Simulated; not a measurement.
# Cu4Al4O8, PBE +U: a self-consistent calculation at fixed positions

Program: an electronic-structure code (development build), plane waves with its own PAW datasets. The cell is strained, with displaced atoms. It was generated, and needn't be a real material.

## Input

Lengths are in Å, energies in eV and positions fractional. Keys for the starting density, mixing and convergence are left out.

```yaml
crystal:
  lattice:
    - [4.226729, 2.515215, 0.000373]
    - [-1.383419, 2.471064, -0.053319]
    - [0.10608, -0.182032, 11.618109]
  atoms:
    - { symbol: Cu, position: [0.166178, 0.518408, 0.248105] }
    - { symbol: Cu, position: [0.667333, 0.001585, 0.25034] }
    - { symbol: Cu, position: [0.332125, 0.995266, 0.749005] }
    - { symbol: Cu, position: [0.829322, 0.502868, 0.747358] }
    - { symbol: Al, position: [0.999608, 0.003123, 0.001774] }
    - { symbol: Al, position: [0.49804, 0.498184, 0.999166] }
    - { symbol: Al, position: [0.002675, 0.007614, 0.500352] }
    - { symbol: Al, position: [0.495791, 0.503297, 0.500695] }
    - { symbol: O, position: [0.16457, 0.501557, 0.08715] }
    - { symbol: O, position: [0.669882, 0.005932, 0.087015] }
    - { symbol: O, position: [0.334235, 0.004633, 0.584882] }
    - { symbol: O, position: [0.83642, 0.488832, 0.584384] }
    - { symbol: O, position: [0.165662, 0.496259, 0.419035] }
    - { symbol: O, position: [0.670444, 0.994429, 0.411702] }
    - { symbol: O, position: [0.332473, 0.007474, 0.914557] }
    - { symbol: O, position: [0.835777, 0.499237, 0.918815] }
kpoints:
  mp_grid: { grid: [4, 6, 2], shift: [0.0, 0.0, 0.0] }
magnetization:
  spin_polarized: true
scf:
  occupations: { method: fermi_dirac }
hamiltonian:
  pseudopotentials: { kind: paw }
  xc: pbe
  hubbard:
    projectors: all-electron-ortho-atomic
    sites:
      - { species: Cu, l: d, u_eff: 6.81 }
      - { species: O, l: p, u_eff: 5.56 }
basis:
  ecutwfc: 420
```

## Result

- Free energy: -33184.1452 eV per cell, -2074.0091 eV per atom (its zero depends on the PAW datasets)
- Energy extrapolated to zero smearing: -33184.1452 eV per cell
- Valence electrons: 136
- k-points at the start of the run: 28
- Spin: collinear, with every site's spin moment under 0.01 μB

Electrons near each atom are the smooth valence density's integral over a sphere (radii in Å: Cu 1.40, Al 1.40, O 0.95). The spheres may overlap, only waves up to 11 Å⁻¹ are summed, and the values aren't ionic charges.

| Atom | Electrons |
|---|---|
| Cu 1 | 18.70 |
| Cu 2 | 18.83 |
| Cu 3 | 18.72 |
| Cu 4 | 18.65 |
| Al 5 | 3.89 |
| Al 6 | 3.73 |
| Al 7 | 4.01 |
| Al 8 | 3.80 |
| O 9 | 5.93 |
| O 10 | 5.91 |
| O 11 | 5.93 |
| O 12 | 5.92 |
| O 13 | 5.94 |
| O 14 | 5.90 |
| O 15 | 5.91 |
| O 16 | 5.92 |

Long-wave Fourier components of the smooth valence density, as the integral over the cell of the density times exp(-iG·r), in electrons:

| h k l | d, Å | Re | Im |
|---|---|---|---|
| 0 0 1 | 11.612 | -0.28 | -0.26 |
| 0 0 2 | 5.806 | -40.8 | -1.45 |
| 1 0 0 | 4.917 | 0.33 | 0.23 |
| 1 0 1 | 4.529 | 0.41 | -0.56 |
| 1 0 -1 | 4.526 | -0.32 | 0.28 |
| 0 0 3 | 3.871 | 0.40 | 0.05 |
| 1 0 2 | 3.754 | 0.54 | -0.89 |
| 1 0 -2 | 3.751 | 0.88 | 0.23 |
| 1 0 3 | 3.043 | 0.00 | 1.99 |
| 1 0 -3 | 3.040 | -0.52 | 1.64 |
| 0 0 4 | 2.903 | 39.9 | 2.29 |
| 0 1 0 | 2.829 | 0.06 | 1.39 |
| 0 1 -1 | 2.773 | -1.12 | 0.19 |
| 0 1 1 | 2.726 | 1.10 | -0.09 |

This state isn't known to be the ground state.
